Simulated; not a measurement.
# Sb2B2Na2, r2SCAN: a self-consistent calculation at fixed positions

Program: an electronic-structure code (development build), plane waves with its own PAW datasets. The cell is a known structure type with other elements put in, at an estimated volume. It was generated, and needn't be a real material.

## Input

Lengths are in Å, energies in eV and positions fractional. Keys for the starting density, mixing and convergence are left out.

```yaml
crystal:
  lattice:
    - [4.134829, 0.0, 0.0]
    - [-2.067415, 3.580868, 0.0]
    - [0.0, 0.0, 9.299375]
  atoms:
    - { symbol: Sb, position: [0.3333, 0.6667, 0.25] }
    - { symbol: Sb, position: [0.6666, 0.3333, 0.75] }
    - { symbol: B, position: [0.3333, 0.6667, 0.75] }
    - { symbol: B, position: [0.6666, 0.3333, 0.25] }
    - { symbol: Na, position: [0.0, 0.0, 0.0] }
    - { symbol: Na, position: [0.0, 0.0, 0.5] }
kpoints:
  mp_grid: { grid: [5, 5, 2], shift: [0.0, 0.0, 0.5] }
magnetization:
  spin_polarized: false
scf:
  occupations: { method: fermi_dirac }
  lower_state_search: "off"
hamiltonian:
  pseudopotentials: { kind: paw }
  xc: r2scan
basis:
  ecutwfc: 500
```

## Result

- Free energy: -16285.9405 eV per cell, -2714.3234 eV per atom (its zero depends on the PAW datasets)
- Energy extrapolated to zero smearing: -16285.8789 eV per cell
- Valence electrons: 54
- k-points at the start of the run: 9
- Spin: not polarised

Electrons near each atom are the smooth valence density's integral over a sphere (radii in Å: Sb 1.40, B 1.15, Na 1.40). The spheres may overlap, only waves up to 11 Å⁻¹ are summed, and the values aren't ionic charges.

| Atom | Electrons |
|---|---|
| Sb 1 | 13.16 |
| Sb 2 | 13.16 |
| B 3 | 2.42 |
| B 4 | 2.42 |
| Na 5 | 8.21 |
| Na 6 | 8.21 |

Long-wave Fourier components of the smooth valence density, as its integral over the cell times exp(-iG·r), in electrons:

| h k l | d, Å | Re | Im |
|---|---|---|---|
| 0 0 2 | 4.650 | -12.3 | 0.00 |
| 0 1 0 | 3.581 | 2.23 | 0.00 |
| 1 0 0 | 3.581 | 2.22 | 0.00 |
| 1 -1 0 | 3.581 | 2.22 | 0.00 |
| 0 1 1 | 3.342 | 14.0 | 0.00 |
| 0 1 -1 | 3.342 | -14.0 | 0.00 |
| 1 0 1 | 3.342 | -14.0 | 0.00 |
| 1 0 -1 | 3.342 | 14.0 | 0.00 |
| 1 -1 1 | 3.342 | 14.0 | 0.00 |
| 1 -1 -1 | 3.342 | -14.0 | 0.00 |
| 0 1 2 | 2.837 | 22.6 | 0.00 |
| 0 1 -2 | 2.837 | 22.6 | 0.00 |
| 1 0 2 | 2.837 | 22.6 | 0.00 |
| 1 0 -2 | 2.837 | 22.6 | 0.00 |

This state isn't known to be the ground state.
